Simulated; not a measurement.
# Sr6Ga2N6, r2SCAN: a self-consistent calculation at fixed positions

Program: an electronic-structure code (development build), plane waves with its own PAW datasets. The cell is strained, with displaced atoms. It was generated, and needn't be a real material.

## Input

Lengths are in Å, energies in eV and positions fractional. Keys for the starting density, mixing and convergence are left out.

```yaml
crystal:
  lattice:
    - [7.736891, 0.014114, -0.009523]
    - [-3.856222, 6.712645, 0.007042]
    - [-0.006793, 0.001878, 5.540535]
  atoms:
    - { symbol: Sr, position: [0.349893, 0.277963, 0.247694] }
    - { symbol: Sr, position: [0.064267, 0.349171, 0.75567] }
    - { symbol: Sr, position: [0.71927, 0.079234, 0.248551] }
    - { symbol: Sr, position: [0.634631, 0.715047, 0.744933] }
    - { symbol: Sr, position: [0.931243, 0.635985, 0.236012] }
    - { symbol: Sr, position: [0.292986, 0.932861, 0.750383] }
    - { symbol: Ga, position: [0.344371, 0.662483, 0.25347] }
    - { symbol: Ga, position: [0.670038, 0.318905, 0.736532] }
    - { symbol: "N", position: [0.093651, 0.404445, 0.241159] }
    - { symbol: "N", position: [0.695008, 0.091587, 0.751884] }
    - { symbol: "N", position: [0.585081, 0.671493, 0.237445] }
    - { symbol: "N", position: [0.907627, 0.607265, 0.757272] }
    - { symbol: "N", position: [0.296439, 0.908602, 0.256288] }
    - { symbol: "N", position: [0.40584, 0.308158, 0.747767] }
kpoints:
  mp_grid: { grid: [3, 3, 3], shift: [0.5, 0.5, 0.0] }
magnetization:
  spin_polarized: false
scf:
  occupations: { method: cold, width: 0.099 }
  lower_state_search: "off"
hamiltonian:
  pseudopotentials: { kind: paw }
  xc: r2scan
basis:
  ecutwfc: 500
```

## Result

- Free energy: -31230.4361 eV per cell, -2230.7454 eV per atom (its zero depends on the PAW datasets)
- Energy extrapolated to zero smearing: -31230.4361 eV per cell
- Valence electrons: 116
- k-points at the start of the run: 14
- Spin: not polarised

Electrons near each atom are the smooth valence density's integral over a sphere (radii in Å: Sr 1.40, Ga 1.40, N 1.02). The spheres may overlap, only waves up to 11 Å⁻¹ are summed, and the values aren't ionic charges.

| Atom | Electrons |
|---|---|
| Sr 1 | 8.10 |
| Sr 2 | 8.09 |
| Sr 3 | 8.05 |
| Sr 4 | 8.06 |
| Sr 5 | 8.10 |
| Sr 6 | 8.10 |
| Ga 7 | 12.71 |
| Ga 8 | 12.65 |
| N 9 | 4.73 |
| N 10 | 4.80 |
| N 11 | 4.78 |
| N 12 | 4.66 |
| N 13 | 4.67 |
| N 14 | 4.70 |

Long-wave Fourier components of the smooth valence density, as the integral over the cell of the density times exp(-iG·r), in electrons:

| h k l | d, Å | Re | Im |
|---|---|---|---|
| 0 1 0 | 6.720 | -13.6 | -1.70 |
| 1 0 0 | 6.716 | -14.5 | 0.00 |
| 1 -1 0 | 6.695 | -14.7 | 1.06 |
| 0 0 1 | 5.540 | 0.32 | 0.00 |
| 1 0 -1 | 4.278 | 20.4 | -0.08 |
| 0 1 1 | 4.276 | 17.4 | 2.98 |
| 1 -1 -1 | 4.274 | -16.8 | 2.16 |
| 0 1 -1 | 4.273 | -18.4 | -1.45 |
| 1 0 1 | 4.270 | -17.4 | -0.36 |
| 1 -1 1 | 4.263 | 17.7 | -1.18 |
| 1 1 0 | 3.883 | -3.32 | -0.88 |
| 1 -2 0 | 3.871 | -4.89 | -3.60 |
| 2 -1 0 | 3.868 | -6.09 | -3.62 |
| 0 2 0 | 3.360 | -15.8 | -3.17 |

This state isn't known to be the ground state.
